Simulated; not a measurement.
# Yb2Br4Be, a composed functional: a self-consistent calculation at fixed positions

Program: an electronic-structure code (development build), plane waves with its own PAW datasets. The cell is a crystal's, with a point defect. It was generated, and needn't be a real material.

## Input

Lengths are in Å, energies in eV and positions fractional. Keys for the starting density, mixing and convergence are left out.

```yaml
crystal:
  lattice:
    - [6.803859, -0.001869, 0.013005]
    - [-0.001953, 7.120469, -0.008557]
    - [0.008572, -0.005396, 4.48133]
  atoms:
    - { symbol: Yb, position: [0.002507, 0.990791, 0.015758] }
    - { symbol: Yb, position: [0.508461, 0.469664, 0.544981] }
    - { symbol: Br, position: [0.337365, 0.358805, 0.01504] }
    - { symbol: Br, position: [0.706211, 0.649505, 0.004239] }
    - { symbol: Br, position: [0.778191, 0.192215, 0.553898] }
    - { symbol: Br, position: [0.246144, 0.862428, 0.495259] }
    - { symbol: Be, position: [0.554659, 0.967397, 0.107944] }
kpoints:
  mp_grid: { grid: [3, 3, 4], shift: [0.0, 0.0, 0.0] }
magnetization:
  spin_polarized: false
scf:
  occupations: { method: fermi_dirac }
  lower_state_search: "off"
hamiltonian:
  pseudopotentials: { kind: paw }
  xc: { exchange: { slater: 0.13, b88: 0.87 }, correlation: pbe }
total_charge: 2
basis:
  ecutwfc: 420
```

## Result

- Free energy: -38784.7099 eV per cell, -5540.6728 eV per atom (its zero depends on the PAW datasets)
- Energy extrapolated to zero smearing: -38784.5644 eV per cell
- Valence electrons: 76
- k-points at the start of the run: 19
- Spin: not polarised

Electrons near each atom are the smooth valence density's integral over a sphere (radii in Å: Yb 1.40, Br 1.40, Be 1.31). The spheres may overlap, only waves up to 11 Å⁻¹ are summed, and the values aren't ionic charges.

| Atom | Electrons |
|---|---|
| Yb 1 | 21.81 |
| Yb 2 | 22.01 |
| Br 3 | 6.13 |
| Br 4 | 6.02 |
| Br 5 | 6.02 |
| Br 6 | 5.99 |
| Be 7 | 0.94 |

Long-wave Fourier components of the smooth valence density, as its integral over the cell times exp(-iG·r), in electrons:

| h k l | d, Å | Re | Im |
|---|---|---|---|
| 0 1 0 | 7.120 | 0.33 | -3.50 |
| 1 0 0 | 6.804 | -4.78 | 1.80 |
| 1 -1 0 | 4.920 | 40.4 | -7.67 |
| 1 1 0 | 4.918 | 43.1 | 2.42 |
| 0 0 1 | 4.481 | 1.59 | 3.85 |
| 0 1 -1 | 3.797 | 24.9 | 11.7 |
| 0 1 1 | 3.789 | 29.5 | -1.41 |
| 1 0 1 | 3.749 | 29.5 | -6.46 |
| 1 0 -1 | 3.736 | 33.1 | 5.83 |
| 0 2 0 | 3.560 | 29.8 | 10.3 |
| 2 0 0 | 3.402 | 24.1 | -0.48 |
| 1 -1 1 | 3.321 | 13.1 | 4.92 |
| 1 1 1 | 3.314 | -9.06 | 5.17 |
| 1 1 -1 | 3.311 | -7.85 | -3.83 |

This state isn't known to be the ground state.
